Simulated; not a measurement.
# YO2, PBEsol: a self-consistent calculation at fixed positions

Program: an electronic-structure code (development build), plane waves with its own PAW datasets. The system is an isolated atom, molecule or cluster in a periodic box.

## Input

Lengths are in Å, energies in eV and positions fractional. Keys for the starting density, mixing and convergence are left out.

```yaml
crystal:
  lattice:
    - [11.576186, 0.0, 0.0]
    - [0.0, 11.576186, 0.0]
    - [0.0, 0.0, 11.576186]
  atoms:
    - { symbol: "Y", position: [0.5, 0.5, 0.5] }
    - { symbol: O, position: [0.650518851, 0.5, 0.604419521] }
    - { symbol: O, position: [0.349481149, 0.5, 0.604419521] }
kpoints:
  mp_grid: { grid: [1, 1, 1], shift: [0.0, 0.0, 0.0] }
magnetization:
  spin_polarized: false
scf:
  occupations: { method: fermi_dirac, width: 0.0134 }
  lower_state_search: "off"
hamiltonian:
  pseudopotentials: { kind: paw }
  xc: pbesol
basis:
  ecutwfc: 420
```

## Result

- Free energy: -4912.0601 eV per cell, -1637.3534 eV per atom (its zero depends on the PAW datasets)
- Energy extrapolated to zero smearing: -4912.0505 eV per cell
- Valence electrons: 23
- k-points at the start of the run: 1
- Spin: not polarised

Electrons near each atom are the smooth valence density's integral over a sphere (radii in Å: Y 1.40, O 0.95). The spheres may overlap, only waves up to 11 Å⁻¹ are summed, and the values aren't ionic charges.

| Atom | Electrons |
|---|---|
| Y 1 | 9.05 |
| O 2 | 5.39 |
| O 3 | 5.39 |

Long-wave Fourier components of the smooth valence density, as its integral over the cell times exp(-iG·r), in electrons:

| h k l | d, Å | Re | Im |
|---|---|---|---|
| 0 0 1 | 11.576 | -19.5 | 7.98 |
| 0 1 0 | 11.576 | -22.2 | 0.00 |
| 1 0 0 | 11.576 | -16.8 | 0.00 |
| 0 1 1 | 8.186 | 18.9 | -7.71 |
| 0 1 -1 | 8.186 | 18.9 | 7.71 |
| 1 0 1 | 8.186 | 14.7 | -4.57 |
| 1 0 -1 | 8.186 | 14.7 | 4.57 |
| 1 1 0 | 8.186 | 16.2 | 0.00 |
| 1 -1 0 | 8.186 | 16.2 | 0.00 |
| 1 1 1 | 6.684 | -14.2 | 4.42 |
| 1 1 -1 | 6.684 | -14.2 | -4.42 |
| 1 -1 1 | 6.684 | -14.2 | 4.42 |
| 1 -1 -1 | 6.684 | -14.2 | -4.42 |
| 0 0 2 | 5.788 | 11.3 | -11.6 |

This state isn't known to be the ground state.
